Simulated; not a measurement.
# Al2N2, a composed functional: a self-consistent calculation at fixed positions

Program: an electronic-structure code (development build), plane waves with its own PAW datasets. The cell matches entry 9008860 of the Crystallography Open Database, at 0.986 times its volume per atom.

## Input

Lengths are in Å, energies in eV and positions fractional. Keys for the starting density, mixing and convergence are left out.

```yaml
crystal:
  lattice:
    - [3.096611, 0.0, 0.0]
    - [-1.548306, 2.681749, 0.0]
    - [0.0, 0.0, 4.954976]
  atoms:
    - { symbol: Al, position: [0.33333, 0.66667, 0.0] }
    - { symbol: Al, position: [0.66666, 0.33333, 0.5] }
    - { symbol: "N", position: [0.33333, 0.66667, 0.385] }
    - { symbol: "N", position: [0.66666, 0.33333, 0.885] }
kpoints:
  mp_grid: { grid: [7, 7, 4], shift: [0.0, 0.0, 0.0] }
magnetization:
  spin_polarized: false
scf:
  occupations: { method: methfessel_paxton, width: 0.0352 }
  lower_state_search: "off"
hamiltonian:
  pseudopotentials: { kind: paw }
  xc: { exchange: r2scan, correlation: pbe }
basis:
  ecutwfc: 500
```

## Result

- Free energy: -1857.4547 eV per cell, -464.3637 eV per atom (its zero depends on the PAW datasets)
- Energy extrapolated to zero smearing: -1857.4547 eV per cell
- Valence electrons: 16
- k-points at the start of the run: 24
- Spin: not polarised

Electrons near each atom are the smooth valence density's integral over a sphere (radii in Å: Al 1.40, N 1.02). The spheres may overlap, only waves up to 11 Å⁻¹ are summed, and the values aren't ionic charges.

| Atom | Electrons |
|---|---|
| Al 1 | 3.51 |
| Al 2 | 3.51 |
| N 3 | 5.25 |
| N 4 | 5.25 |

Long-wave Fourier components of the smooth valence density, as its integral over the cell times exp(-iG·r), in electrons:

| h k l | d, Å | Re | Im |
|---|---|---|---|
| 0 1 0 | 2.682 | -3.58 | 0.00 |
| 1 0 0 | 2.682 | -3.58 | 0.00 |
| 1 -1 0 | 2.682 | -3.58 | 0.00 |
| 0 0 2 | 2.478 | 1.05 | 6.02 |
| 0 1 1 | 2.358 | 3.25 | -3.52 |
| 0 1 -1 | 2.358 | -3.25 | -3.52 |
| 1 -1 1 | 2.358 | 3.25 | -3.52 |
| 1 -1 -1 | 2.358 | -3.25 | -3.52 |
| 1 0 1 | 2.358 | -3.25 | 3.52 |
| 1 0 -1 | 2.358 | 3.25 | 3.52 |
| 0 1 2 | 1.820 | -0.14 | -1.69 |
| 0 1 -2 | 1.820 | -0.14 | 1.69 |
| 1 0 2 | 1.820 | -0.14 | -1.69 |
| 1 0 -2 | 1.820 | -0.14 | 1.69 |

This state isn't known to be the ground state.
